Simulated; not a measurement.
# Rb2F6Te, PBE: a self-consistent calculation at fixed positions

Program: an electronic-structure code (development build), plane waves with its own PAW datasets. The cell is a known structure type with other elements put in, at an estimated volume. It was generated, and needn't be a real material.

## Input

Lengths are in Å, energies in eV and positions fractional. Keys for the starting density, mixing and convergence are left out.

```yaml
crystal:
  lattice:
    - [5.997146, 0.0, 0.0]
    - [-2.998573, 5.193683, 0.0]
    - [0.0, 0.0, 4.935795]
  atoms:
    - { symbol: Rb, position: [0.3333, 0.6667, 0.695] }
    - { symbol: Rb, position: [0.6667, 0.3333, 0.305] }
    - { symbol: F, position: [0.144, 0.856, 0.213] }
    - { symbol: F, position: [0.144, 0.288, 0.213] }
    - { symbol: F, position: [0.712, 0.856, 0.213] }
    - { symbol: F, position: [0.856, 0.144, 0.787] }
    - { symbol: F, position: [0.288, 0.144, 0.787] }
    - { symbol: F, position: [0.856, 0.712, 0.787] }
    - { symbol: Te, position: [0.0, 0.0, 0.0] }
kpoints:
  mp_grid: { grid: [4, 4, 4], shift: [0.0, 0.0, 0.5] }
magnetization:
  spin_polarized: false
scf:
  occupations: { method: fermi_dirac }
  lower_state_search: "off"
hamiltonian:
  pseudopotentials: { kind: paw }
  xc: pbe
basis:
  ecutwfc: 420
```

## Result

- Free energy: -18364.7136 eV per cell, -2040.5237 eV per atom (its zero depends on the PAW datasets)
- Energy extrapolated to zero smearing: -18364.7136 eV per cell
- Valence electrons: 76
- k-points at the start of the run: 20
- Spin: not polarised

Electrons near each atom are the smooth valence density's integral over a sphere (radii in Å: Rb 1.40, F 0.96, Te 1.40). The spheres may overlap, only waves up to 11 Å⁻¹ are summed, and the values aren't ionic charges.

| Atom | Electrons |
|---|---|
| Rb 1 | 7.46 |
| Rb 2 | 7.46 |
| F 3 | 6.84 |
| F 4 | 6.84 |
| F 5 | 6.84 |
| F 6 | 6.84 |
| F 7 | 6.84 |
| F 8 | 6.84 |
| Te 9 | 16.36 |

Long-wave Fourier components of the smooth valence density, as its integral over the cell times exp(-iG·r), in electrons:

| h k l | d, Å | Re | Im |
|---|---|---|---|
| 0 1 0 | 5.194 | 19.1 | 0.00 |
| 1 0 0 | 5.194 | 19.1 | 0.00 |
| 1 -1 0 | 5.194 | 19.1 | 0.00 |
| 0 0 1 | 4.936 | 17.0 | 0.00 |
| 0 1 1 | 3.578 | 13.6 | 0.00 |
| 0 1 -1 | 3.578 | 16.2 | 0.00 |
| 1 0 1 | 3.578 | 16.2 | 0.00 |
| 1 0 -1 | 3.578 | 13.6 | 0.00 |
| 1 -1 1 | 3.578 | 13.6 | 0.00 |
| 1 -1 -1 | 3.578 | 16.2 | 0.00 |
| 1 1 0 | 2.999 | 8.55 | 0.00 |
| 1 -2 0 | 2.999 | 8.55 | 0.00 |
| 2 -1 0 | 2.999 | 8.55 | 0.00 |
| 0 2 0 | 2.597 | -8.97 | 0.00 |

This state isn't known to be the ground state.
